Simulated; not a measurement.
# Ba2ZnN2, r2SCAN: a self-consistent calculation at fixed positions

Program: an electronic-structure code (development build), plane waves with its own PAW datasets. The cell matches entry 1005020 of the Crystallography Open Database, at 1.004 times its volume per atom.

## Input

Lengths are in Å, energies in eV and positions fractional. Keys for the starting density, mixing and convergence are left out.

```yaml
crystal:
  lattice:
    - [0.0, 4.157406, 0.0]
    - [4.157406, 0.0, 0.0]
    - [2.078703, 2.078703, -6.535998]
  atoms:
    - { symbol: Ba, position: [0.3443, 0.3443, 0.3114] }
    - { symbol: Ba, position: [0.6557, 0.6557, 0.6886] }
    - { symbol: Zn, position: [0.0, 0.0, 0.0] }
    - { symbol: "N", position: [0.1411, 0.1411, 0.7178] }
    - { symbol: "N", position: [0.8589, 0.8589, 0.2822] }
kpoints:
  mp_grid: { grid: [5, 5, 3], shift: [0.5, 0.5, 0.0] }
magnetization:
  spin_polarized: false
scf:
  occupations: { method: gaussian, width: 0.0853 }
  lower_state_search: "off"
hamiltonian:
  pseudopotentials: { kind: paw }
  xc: r2scan
basis:
  ecutwfc: 500
```

## Result

- Free energy: -16027.2701 eV per cell, -3205.4540 eV per atom (its zero depends on the PAW datasets)
- Energy extrapolated to zero smearing: -16027.2701 eV per cell
- Valence electrons: 42
- k-points at the start of the run: 24
- Spin: not polarised

Electrons near each atom are the smooth valence density's integral over a sphere (radii in Å: Ba 1.40, Zn 1.40, N 1.02). The spheres may overlap, only waves up to 11 Å⁻¹ are summed, and the values aren't ionic charges.

| Atom | Electrons |
|---|---|
| Ba 1 | 7.39 |
| Ba 2 | 7.39 |
| Zn 3 | 11.94 |
| N 4 | 4.75 |
| N 5 | 4.75 |

Long-wave Fourier components of the smooth valence density, as its integral over the cell times exp(-iG·r), in electrons:

| h k l | d, Å | Re | Im |
|---|---|---|---|
| 0 0 1 | 6.536 | 3.16 | 0.00 |
| 0 1 0 | 3.962 | 9.22 | 0.00 |
| 0 1 1 | 3.962 | 9.22 | 0.00 |
| 1 0 0 | 3.962 | 9.22 | 0.00 |
| 1 0 1 | 3.962 | 9.22 | 0.00 |
| 0 0 2 | 3.268 | -4.25 | 0.00 |
| 0 1 2 | 3.008 | 8.91 | 0.00 |
| 0 1 -1 | 3.008 | 8.91 | 0.00 |
| 1 0 2 | 3.008 | 8.91 | 0.00 |
| 1 0 -1 | 3.008 | 8.91 | 0.00 |
| 1 1 1 | 2.940 | 21.8 | 0.00 |
| 1 -1 0 | 2.940 | 21.8 | 0.00 |
| 1 1 0 | 2.681 | 4.48 | 0.00 |
| 1 1 2 | 2.681 | 4.48 | 0.00 |

This state isn't known to be the ground state.
